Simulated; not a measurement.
# Cl8Na4Mn2, PBE: a self-consistent calculation at fixed positions

Program: an electronic-structure code (development build), plane waves with its own PAW datasets. The cell is strained, with displaced atoms. It was generated, and needn't be a real material.

## Input

Lengths are in Å, energies in eV and positions fractional. Keys for the starting density, mixing and convergence are left out.

```yaml
crystal:
  lattice:
    - [6.888907, -0.001384, 0.00225]
    - [-0.002369, 11.793964, -0.001502]
    - [0.001253, -0.000489, 3.834289]
  atoms:
    - { symbol: Cl, position: [0.139275, 0.187797, 0.015276] }
    - { symbol: Cl, position: [0.894459, 0.799242, 0.999877] }
    - { symbol: Cl, position: [0.617948, 0.301507, 0.948334] }
    - { symbol: Cl, position: [0.397944, 0.695727, 0.96725] }
    - { symbol: Na, position: [0.440942, 0.174745, 0.456045] }
    - { symbol: Na, position: [0.557802, 0.821166, 0.526377] }
    - { symbol: Na, position: [0.902731, 0.314784, 0.503546] }
    - { symbol: Na, position: [0.096893, 0.694393, 0.512346] }
    - { symbol: Mn, position: [0.999264, 0.994893, 0.010081] }
    - { symbol: Mn, position: [0.517883, 0.483243, 0.989158] }
    - { symbol: Cl, position: [0.219799, 0.972245, 0.537925] }
    - { symbol: Cl, position: [0.774442, 0.063611, 0.49997] }
    - { symbol: Cl, position: [0.738188, 0.54427, 0.521354] }
    - { symbol: Cl, position: [0.264178, 0.459999, 0.462752] }
kpoints:
  mp_grid: { grid: [3, 2, 5], shift: [0.5, 0.5, 0.0] }
magnetization:
  spin_polarized: false
scf:
  occupations: { method: fermi_dirac }
  lower_state_search: "off"
hamiltonian:
  pseudopotentials: { kind: paw }
  xc: pbe
basis:
  ecutwfc: 420
```

## Result

- Free energy: -22394.4484 eV per cell, -1599.6035 eV per atom (its zero depends on the PAW datasets)
- Energy extrapolated to zero smearing: -22394.1972 eV per cell
- Valence electrons: 122
- k-points at the start of the run: 15
- Spin: not polarised

Electrons near each atom are the smooth valence density's integral over a sphere (radii in Å: Cl 1.28, Na 1.40, Mn 1.40). The spheres may overlap, only waves up to 11 Å⁻¹ are summed, and the values aren't ionic charges.

| Atom | Electrons |
|---|---|
| Cl 1 | 6.24 |
| Cl 2 | 6.25 |
| Cl 3 | 6.32 |
| Cl 4 | 6.25 |
| Na 5 | 8.30 |
| Na 6 | 8.25 |
| Na 7 | 8.24 |
| Na 8 | 8.26 |
| Mn 9 | 14.17 |
| Mn 10 | 14.15 |
| Cl 11 | 6.24 |
| Cl 12 | 6.21 |
| Cl 13 | 6.20 |
| Cl 14 | 6.18 |

Long-wave Fourier components of the smooth valence density, as its integral over the cell times exp(-iG·r), in electrons:

| h k l | d, Å | Re | Im |
|---|---|---|---|
| 0 1 0 | 11.794 | 1.41 | -1.90 |
| 1 0 0 | 6.889 | -1.32 | 1.07 |
| 1 -1 0 | 5.949 | 20.7 | -5.08 |
| 1 1 0 | 5.947 | 27.0 | -0.47 |
| 0 2 0 | 5.897 | 6.39 | 0.62 |
| 1 -2 0 | 4.481 | 9.91 | 1.16 |
| 1 2 0 | 4.479 | -7.45 | -0.73 |
| 0 3 0 | 3.931 | -1.67 | -6.88 |
| 0 0 1 | 3.834 | -5.23 | 2.65 |
| 0 1 -1 | 3.647 | 3.10 | 1.52 |
| 0 1 1 | 3.646 | -4.12 | -1.66 |
| 2 0 0 | 3.445 | 22.8 | -2.69 |
| 1 -3 0 | 3.415 | 37.6 | -4.51 |
| 1 3 0 | 3.414 | 33.2 | 1.64 |

This state isn't known to be the ground state.
